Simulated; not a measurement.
# NbCrF6, r2SCAN +U: a self-consistent calculation at fixed positions

Program: an electronic-structure code (development build), plane waves with its own PAW datasets. The cell is strained, with displaced atoms. It was generated, and needn't be a real material.

## Input

Lengths are in Å, energies in eV and positions fractional. Keys for the starting density, mixing and convergence are left out.

```yaml
crystal:
  lattice:
    - [0.015378, 5.458259, -0.044058]
    - [5.394338, 0.015378, -0.021803]
    - [2.721491, 2.770429, -4.165435]
  atoms:
    - { symbol: Nb, position: [0.994167, 0.991324, 0.005721], spin: 1.0 }
    - { symbol: Cr, position: [0.498566, 0.512487, 0.988919], spin: -3.0 }
    - { symbol: F, position: [0.252098, 0.257454, 0.993717] }
    - { symbol: F, position: [0.244525, 0.762461, 0.008604] }
    - { symbol: F, position: [0.747674, 0.74244, 0.021287] }
    - { symbol: F, position: [0.751576, 0.241848, 0.003791] }
    - { symbol: F, position: [0.216485, 0.220118, 0.567452] }
    - { symbol: F, position: [0.773464, 0.790745, 0.432919] }
kpoints:
  mp_grid: { grid: [4, 4, 4], shift: [0.0, 0.5, 0.5] }
magnetization:
  spin_polarized: true
  magnetic_field: 52.64
scf:
  occupations: { method: fermi_dirac }
hamiltonian:
  pseudopotentials: { kind: paw }
  xc: r2scan
  hubbard:
    projectors: all-electron-ortho-atomic
    sites:
      - { species: Cr, l: d, u_eff: 2.0 }
      - { species: Nb, l: d, u_eff: 2.23 }
basis:
  ecutwfc: 500
```

## Result

- Free energy: -12807.7630 eV per cell, -1600.9704 eV per atom (its zero depends on the PAW datasets)
- Energy extrapolated to zero smearing: -12807.7629 eV per cell
- Valence electrons: 69
- k-points at the start of the run: 32
- Spin: collinear
- Total spin moment of the cell: about 3.0 μB

Electrons near each atom are the smooth valence density's integral over a sphere (radii in Å: Nb 1.40, Cr 1.40, F 0.96). The spheres may overlap, only waves up to 11 Å⁻¹ are summed, and the values aren't ionic charges. The spin moments are the program's own, from other spheres that don't overlap.

| Atom | Electrons | Spin moment, μB |
|---|---|---|
| Nb 1 | 13.20 | -0.37 |
| Cr 2 | 13.51 | 3.04 |
| F 3 | 6.85 | -0.01 |
| F 4 | 6.90 | -0.03 |
| F 5 | 6.88 | -0.03 |
| F 6 | 6.86 | -0.03 |
| F 7 | 6.85 | 0.03 |
| F 8 | 6.89 | 0.03 |

Long-wave Fourier components of the smooth valence density, as its integral over the cell times exp(-iG·r), in electrons:

| h k l | d, Å | Re | Im |
|---|---|---|---|
| 1 0 1 | 4.588 | 2.01 | -0.81 |
| 0 1 1 | 4.534 | 1.92 | 0.07 |
| 1 0 0 | 4.521 | 0.22 | 0.28 |
| 0 1 0 | 4.501 | 0.89 | 1.19 |
| 0 0 1 | 4.132 | 33.0 | -0.62 |
| 1 1 1 | 3.847 | 30.9 | 0.49 |
| 1 -1 0 | 3.826 | 30.9 | 1.27 |
| 1 1 2 | 2.840 | 5.70 | 0.96 |
| 1 -1 1 | 2.815 | 5.54 | 0.11 |
| 1 -1 -1 | 2.799 | 5.37 | -0.57 |
| 1 1 0 | 2.792 | 5.33 | -0.05 |
| 2 0 1 | 2.729 | 4.33 | 2.29 |
| 0 2 1 | 2.697 | 4.36 | 0.12 |
| 1 0 2 | 2.475 | -7.24 | -1.73 |

This state isn't known to be the ground state.
